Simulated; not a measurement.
# IAs4O6K, r2SCAN: a self-consistent calculation at fixed positions

Program: an electronic-structure code (development build), plane waves with its own PAW datasets. The cell is strained, with displaced atoms. It was generated, and needn't be a real material.

## Input

Lengths are in Å, energies in eV and positions fractional. Keys for the starting density, mixing and convergence are left out.

```yaml
crystal:
  lattice:
    - [2.673315, 4.73624, 0.204183]
    - [-2.543438, 4.661256, 0.104279]
    - [0.173455, 0.309205, 9.358351]
  atoms:
    - { symbol: I, position: [0.00643, 0.961947, 0.004079] }
    - { symbol: As, position: [0.313751, 0.363384, 0.204954] }
    - { symbol: As, position: [0.719477, 0.630211, 0.213107] }
    - { symbol: As, position: [0.34321, 0.321353, 0.775523] }
    - { symbol: As, position: [0.646039, 0.687268, 0.767241] }
    - { symbol: O, position: [0.546397, 0.49029, 0.330926] }
    - { symbol: O, position: [0.488213, 0.004032, 0.341525] }
    - { symbol: O, position: [0.006416, 0.530147, 0.327356] }
    - { symbol: O, position: [0.975298, 0.486712, 0.6797] }
    - { symbol: O, position: [0.464999, 0.00403, 0.677964] }
    - { symbol: O, position: [0.46223, 0.482364, 0.690049] }
    - { symbol: K, position: [0.028364, 0.986312, 0.468536] }
kpoints:
  mp_grid: { grid: [4, 4, 2], shift: [0.5, 0.5, 0.5] }
magnetization:
  spin_polarized: false
scf:
  occupations: { method: fermi_dirac, width: 0.0223 }
  lower_state_search: "off"
hamiltonian:
  pseudopotentials: { kind: paw }
  xc: r2scan
basis:
  ecutwfc: 500
```

## Result

- Free energy: -31936.8756 eV per cell, -2661.4063 eV per atom (its zero depends on the PAW datasets)
- Energy extrapolated to zero smearing: -31936.8756 eV per cell
- Valence electrons: 122
- k-points at the start of the run: 16
- Spin: not polarised

Electrons near each atom are the smooth valence density's integral over a sphere (radii in Å: I 1.40, As 1.40, O 0.95, K 1.40). The spheres may overlap, only waves up to 11 Å⁻¹ are summed, and the values aren't ionic charges.

| Atom | Electrons |
|---|---|
| I 1 | 15.10 |
| As 2 | 14.29 |
| As 3 | 14.79 |
| As 4 | 16.21 |
| As 5 | 15.51 |
| O 6 | 5.67 |
| O 7 | 5.55 |
| O 8 | 5.82 |
| O 9 | 5.82 |
| O 10 | 5.99 |
| O 11 | 6.09 |
| K 12 | 7.81 |

Long-wave Fourier components of the smooth valence density, as the integral over the cell of the density times exp(-iG·r), in electrons:

| h k l | d, Å | Re | Im |
|---|---|---|---|
| 0 0 1 | 9.338 | 2.91 | -0.61 |
| 1 1 0 | 4.690 | -15.9 | 2.23 |
| 0 0 2 | 4.669 | -43.2 | -1.51 |
| 1 0 0 | 4.608 | -11.5 | -2.15 |
| 0 1 0 | 4.506 | -16.9 | 2.99 |
| 1 1 1 | 4.305 | 8.13 | 2.95 |
| 1 0 1 | 4.242 | 11.0 | -9.05 |
| 1 1 -1 | 4.086 | 5.64 | 6.62 |
| 0 1 -1 | 4.059 | 3.39 | -2.06 |
| 0 1 1 | 4.058 | 5.82 | 5.44 |
| 1 0 -1 | 4.031 | 4.21 | 8.60 |
| 1 1 2 | 3.422 | 41.2 | 5.88 |
| 1 0 2 | 3.390 | 37.4 | -1.63 |
| 0 1 -2 | 3.243 | 43.1 | -2.99 |

This state isn't known to be the ground state.
